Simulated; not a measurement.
# Sb2Cd2Br2S4, PBE0: a self-consistent calculation at fixed positions

Program: an electronic-structure code (development build), plane waves with its own PAW datasets. The cell is strained, with displaced atoms. It was generated, and needn't be a real material.

## Input

Lengths are in Å, energies in eV and positions fractional. Keys for the starting density, mixing and convergence are left out.

```yaml
crystal:
  lattice:
    - [0.0342, 3.872805, 0.004063]
    - [6.453509, -1.880122, 0.079817]
    - [0.064985, -0.008355, -9.947602]
  atoms:
    - { symbol: Sb, position: [0.273943, 0.559643, 0.313345] }
    - { symbol: Sb, position: [0.715461, 0.423176, 0.690383] }
    - { symbol: Cd, position: [0.013945, 0.993005, 0.998903] }
    - { symbol: Cd, position: [0.005676, 0.01386, 0.494842] }
    - { symbol: Br, position: [0.380477, 0.72046, 0.928074] }
    - { symbol: Br, position: [0.626871, 0.276587, 0.084728] }
    - { symbol: S, position: [0.346863, 0.702108, 0.55642] }
    - { symbol: S, position: [0.653865, 0.286094, 0.451923] }
    - { symbol: S, position: [0.883678, 0.825351, 0.259695] }
    - { symbol: S, position: [0.103684, 0.169401, 0.744314] }
kpoints:
  mp_grid: { grid: [4, 2, 1], shift: [0, 0, 0] }
magnetization:
  spin_polarized: false
scf:
  occupations: { method: fermi_dirac }
hamiltonian:
  pseudopotentials: { kind: paw }
  xc: pbe0
basis:
  ecutwfc: 420
```

## Result

The hybrid ran on the mesh above. Its free energy and density were then corrected to a 5×3×2 mesh, by adding the change that a PBE run showed between the two meshes.

- Free energy: -38677.0172 eV per cell, -3867.7017 eV per atom (its zero depends on the PAW datasets)
- Valence electrons: 108
- k-points at the start of the run: 6
- Spin: not polarised

Electrons near each atom are the smooth valence density's integral over a sphere (radii in Å: Sb 1.40, Cd 1.40, Br 1.40, S 1.32). The spheres may overlap, only waves up to 11 Å⁻¹ are summed, and the values aren't ionic charges.

| Atom | Electrons |
|---|---|
| Sb 1 | 12.81 |
| Sb 2 | 12.86 |
| Cd 3 | 18.55 |
| Cd 4 | 18.62 |
| Br 5 | 6.10 |
| Br 6 | 6.09 |
| S 7 | 5.27 |
| S 8 | 5.35 |
| S 9 | 5.29 |
| S 10 | 5.33 |

Long-wave Fourier components of the smooth valence density, as the integral over the cell of the density times exp(-iG·r), in electrons:

| h k l | d, Å | Re | Im |
|---|---|---|---|
| 0 0 1 | 9.948 | -10.2 | -0.53 |
| 0 1 0 | 6.470 | 12.5 | -2.05 |
| 0 1 -1 | 5.439 | -0.81 | 2.87 |
| 0 1 1 | 5.409 | 18.4 | 2.76 |
| 0 0 2 | 4.974 | 20.8 | 1.08 |
| 0 1 -2 | 3.955 | 48.0 | -0.45 |
| 0 1 2 | 3.932 | 29.6 | 1.35 |
| 1 0 0 | 3.728 | 22.3 | -1.63 |
| 1 -1 0 | 3.692 | 22.7 | -0.63 |
| 1 0 -1 | 3.495 | 9.40 | 0.15 |
| 1 0 1 | 3.487 | -9.57 | -1.38 |
| 1 -1 1 | 3.462 | 12.4 | -3.38 |
| 1 -1 -1 | 3.461 | -8.95 | -2.17 |
| 0 0 3 | 3.316 | 15.4 | -1.57 |

This state isn't known to be the ground state.
